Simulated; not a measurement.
# La4Ni2O8, PBE +U: a self-consistent calculation at fixed positions

Program: an electronic-structure code (development build), plane waves with its own PAW datasets. The cell matches entry 1533571 of the Crystallography Open Database, at 1.045 times its volume per atom.

## Input

Lengths are in Å, energies in eV and positions fractional. Keys for the starting density, mixing and convergence are left out.

```yaml
crystal:
  lattice:
    - [0.0, 0.0, 12.94197641]
    - [3.94188921, 0.0, 0.0]
    - [0.0, 3.94188921, 0.0]
  atoms:
    - { symbol: La, position: [0.3618, 0.0, 0.0] }
    - { symbol: La, position: [0.8618, 0.5, 0.5] }
    - { symbol: La, position: [0.1382, 0.5, 0.5] }
    - { symbol: La, position: [0.6382, 0.0, 0.0] }
    - { symbol: Ni, position: [0.0, 0.0, 0.0], spin: 2.0 }
    - { symbol: Ni, position: [0.5, 0.5, 0.5], spin: -2.0 }
    - { symbol: O, position: [0.0, 0.0, 0.5] }
    - { symbol: O, position: [0.5, 0.5, 0.0] }
    - { symbol: O, position: [0.0, 0.5, 0.0] }
    - { symbol: O, position: [0.5, 0.0, 0.5] }
    - { symbol: O, position: [0.175, 0.0, 0.0] }
    - { symbol: O, position: [0.675, 0.5, 0.5] }
    - { symbol: O, position: [0.325, 0.5, 0.5] }
    - { symbol: O, position: [0.825, 0.0, 0.0] }
kpoints:
  mp_grid: { grid: [2, 5, 5], shift: [0.5, 0.0, 0.0] }
magnetization:
  spin_polarized: true
scf:
  occupations: { method: fermi_dirac }
  lower_state_search: "off"
hamiltonian:
  pseudopotentials: { kind: paw }
  xc: pbe
  hubbard:
    projectors: all-electron-ortho-atomic
    sites: [{ species: Ni, l: d, u_eff: 3.8 }]
basis:
  ecutwfc: 420
```

## Result

- Free energy: -41233.2746 eV per cell, -2945.2339 eV per atom (its zero depends on the PAW datasets)
- Energy extrapolated to zero smearing: -41233.2658 eV per cell
- Valence electrons: 128
- k-points at the start of the run: 6
- Spin: collinear
- Total spin moment of the cell: about 0.0 μB

Electrons near each atom are the smooth valence density's integral over a sphere (radii in Å: La 1.40, Ni 1.38, O 0.95). The spheres may overlap, only waves up to 11 Å⁻¹ are summed, and the values aren't ionic charges. The spin moments are the program's own, from other spheres that don't overlap.

| Atom | Electrons | Spin moment, μB |
|---|---|---|
| La 1 | 8.13 | 0.01 |
| La 2 | 8.13 | -0.01 |
| La 3 | 8.13 | -0.01 |
| La 4 | 8.13 | 0.01 |
| Ni 5 | 17.95 | 1.62 |
| Ni 6 | 17.95 | -1.62 |
| O 7 | 5.71 | 0.08 |
| O 8 | 5.71 | -0.08 |
| O 9 | 5.71 | 0.08 |
| O 10 | 5.71 | -0.08 |
| O 11 | 5.58 | 0.05 |
| O 12 | 5.58 | -0.05 |
| O 13 | 5.58 | -0.05 |
| O 14 | 5.58 | 0.05 |

Long-wave Fourier components of the smooth valence density, as its integral over the cell times exp(-iG·r), in electrons:

| h k l | d, Å | Re | Im |
|---|---|---|---|
| 2 0 0 | 6.471 | 37.3 | 0.00 |
| 1 0 1 | 3.771 | 24.4 | 0.00 |
| 1 0 -1 | 3.771 | 24.4 | 0.00 |
| 1 1 0 | 3.771 | 24.4 | 0.00 |
| 1 -1 0 | 3.771 | 24.4 | 0.00 |
| 4 0 0 | 3.236 | 23.9 | 0.00 |
| 3 0 1 | 2.910 | 22.1 | 0.00 |
| 3 0 -1 | 2.910 | 22.1 | 0.00 |
| 3 1 0 | 2.910 | 22.1 | 0.00 |
| 3 -1 0 | 2.910 | 22.1 | 0.00 |
| 0 1 1 | 2.787 | 40.2 | 0.00 |
| 0 1 -1 | 2.787 | 40.2 | 0.00 |
| 2 1 1 | 2.560 | -2.85 | 0.00 |
| 2 1 -1 | 2.560 | -2.85 | 0.00 |

This state isn't known to be the ground state.
